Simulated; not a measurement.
# CsCd4As2, a composed functional: a self-consistent calculation at fixed positions

Program: an electronic-structure code (development build), plane waves with its own PAW datasets. The cell is a crystal's, with a point defect. It was generated, and needn't be a real material.

## Input

Lengths are in Å, energies in eV and positions fractional. Keys for the starting density, mixing and convergence are left out.

```yaml
crystal:
  lattice:
    - [4.319975, 0.003573, 0.003869]
    - [0.003573, 4.316311, 0.003816]
    - [0.009788, 0.009653, 10.917266]
  atoms:
    - { symbol: Cs, position: [0.038468, 0.988898, 0.500383] }
    - { symbol: Cd, position: [0.033285, 0.535376, 0.154789] }
    - { symbol: Cd, position: [0.530058, 0.997608, 0.142708] }
    - { symbol: Cd, position: [0.914487, 0.399958, 0.844489] }
    - { symbol: Cd, position: [0.476443, 0.87863, 0.847926] }
    - { symbol: As, position: [0.463446, 0.487158, 0.71218] }
    - { symbol: As, position: [0.886508, 0.029846, 0.007682] }
kpoints:
  mp_grid: { grid: [4, 4, 2], shift: [0.5, 0.0, 0.5] }
magnetization:
  spin_polarized: false
scf:
  occupations: { method: fermi_dirac }
  lower_state_search: "off"
hamiltonian:
  pseudopotentials: { kind: paw }
  xc: { exchange: slater, correlation: pbe }
basis:
  ecutwfc: 420
```

## Result

- Free energy: -47166.8362 eV per cell, -6738.1195 eV per atom (its zero depends on the PAW datasets)
- Energy extrapolated to zero smearing: -47166.7940 eV per cell
- Valence electrons: 119
- k-points at the start of the run: 16
- Spin: not polarised

Electrons near each atom are the smooth valence density's integral over a sphere (radii in Å: Cs 1.40, Cd 1.40, As 1.40). The spheres may overlap, only waves up to 11 Å⁻¹ are summed, and the values aren't ionic charges.

| Atom | Electrons |
|---|---|
| Cs 1 | 6.65 |
| Cd 2 | 18.70 |
| Cd 3 | 19.02 |
| Cd 4 | 18.99 |
| Cd 5 | 19.03 |
| As 6 | 14.28 |
| As 7 | 14.62 |

Long-wave Fourier components of the smooth valence density, as its integral over the cell times exp(-iG·r), in electrons:

| h k l | d, Å | Re | Im |
|---|---|---|---|
| 0 0 1 | 10.917 | 47.8 | 14.1 |
| 0 0 2 | 5.459 | -15.3 | -8.02 |
| 1 0 0 | 4.320 | 0.02 | 9.49 |
| 0 1 0 | 4.316 | 3.77 | 2.60 |
| 1 0 1 | 4.019 | 2.49 | -1.10 |
| 0 1 1 | 4.016 | 13.0 | -12.0 |
| 1 0 -1 | 4.014 | 6.91 | 26.4 |
| 0 1 -1 | 4.011 | 7.63 | 13.7 |
| 0 0 3 | 3.639 | -42.7 | -12.6 |
| 1 0 2 | 3.390 | 13.8 | 9.61 |
| 0 1 2 | 3.389 | 27.8 | -0.42 |
| 1 0 -2 | 3.385 | 24.7 | 4.10 |
| 0 1 -2 | 3.383 | 25.7 | -4.32 |
| 1 1 0 | 3.056 | -17.7 | -7.47 |

This state isn't known to be the ground state.
